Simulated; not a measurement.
# Ga4Au8, a composed functional: a self-consistent calculation at fixed positions

Program: an electronic-structure code (development build), plane waves with its own PAW datasets. The cell is disordered. It was generated, and needn't be a real material.

## Input

Lengths are in Å, energies in eV and positions fractional. Keys for the starting density, mixing and convergence are left out.

```yaml
crystal:
  lattice:
    - [5.717404, -1.069301, 0.591565]
    - [0.990085, 6.75412, 0.841439]
    - [-0.481141, 0.373297, 5.405842]
  atoms:
    - { symbol: Ga, position: [0.372714, 0.37499, 0.523578] }
    - { symbol: Ga, position: [0.133447, 0.305893, 0.158125] }
    - { symbol: Au, position: [0.479171, 0.6141, 0.834861] }
    - { symbol: Au, position: [0.130183, 0.68854, 0.369373] }
    - { symbol: Au, position: [0.816704, 0.411174, 0.583233] }
    - { symbol: Au, position: [0.590038, 0.702886, 0.287551] }
    - { symbol: Ga, position: [0.923632, 0.606718, 0.942547] }
    - { symbol: Ga, position: [0.30412, 0.086647, 0.879581] }
    - { symbol: Au, position: [0.382006, 0.014277, 0.428748] }
    - { symbol: Au, position: [0.902097, 0.987401, 0.089065] }
    - { symbol: Au, position: [0.649812, 0.301215, 0.152516] }
    - { symbol: Au, position: [0.931607, 0.03097, 0.583718] }
kpoints:
  mp_grid: { grid: [3, 3, 4], shift: [0.5, 0.5, 0.0] }
magnetization:
  spin_polarized: false
scf:
  occupations: { method: fermi_dirac }
  lower_state_search: "off"
hamiltonian:
  pseudopotentials: { kind: paw }
  xc:
    exchange: { pbe: { weight: 1.0, kappa: 0.975, mu: 0.129 } }
    correlation: lyp
basis:
  ecutwfc: 420
```

## Result

- Free energy: -118866.8229 eV per cell, -9905.5686 eV per atom (its zero depends on the PAW datasets)
- Energy extrapolated to zero smearing: -118866.7438 eV per cell
- Valence electrons: 204
- k-points at the start of the run: 19
- Spin: not polarised

Electrons near each atom are the smooth valence density's integral over a sphere (radii in Å: Ga 1.40, Au 1.40). The spheres may overlap, only waves up to 11 Å⁻¹ are summed, and the values aren't ionic charges.

| Atom | Electrons |
|---|---|
| Ga 1 | 12.32 |
| Ga 2 | 12.17 |
| Au 3 | 17.86 |
| Au 4 | 17.95 |
| Au 5 | 17.98 |
| Au 6 | 17.96 |
| Ga 7 | 12.04 |
| Ga 8 | 12.05 |
| Au 9 | 17.99 |
| Au 10 | 18.01 |
| Au 11 | 18.00 |
| Au 12 | 17.87 |

Long-wave Fourier components of the smooth valence density, as its integral over the cell times exp(-iG·r), in electrons:

| h k l | d, Å | Re | Im |
|---|---|---|---|
| 0 1 0 | 6.768 | -4.99 | -3.62 |
| 1 0 0 | 5.844 | 0.36 | 5.98 |
| 0 0 1 | 5.355 | -12.3 | -22.2 |
| 0 1 1 | 4.614 | 1.83 | -5.86 |
| 1 -1 0 | 4.484 | 14.7 | -10.2 |
| 1 1 0 | 4.365 | 16.3 | -13.4 |
| 1 0 1 | 3.961 | 5.37 | 11.7 |
| 1 0 -1 | 3.936 | 3.05 | 9.59 |
| 0 1 -1 | 3.880 | -4.95 | 4.93 |
| 1 -1 -1 | 3.645 | 11.3 | -4.84 |
| 1 1 1 | 3.599 | 7.26 | 6.25 |
| 0 2 0 | 3.384 | 13.8 | -16.9 |
| 1 -1 1 | 3.263 | 17.4 | 11.2 |
| 1 1 -1 | 3.203 | -14.5 | -2.26 |

This state isn't known to be the ground state.
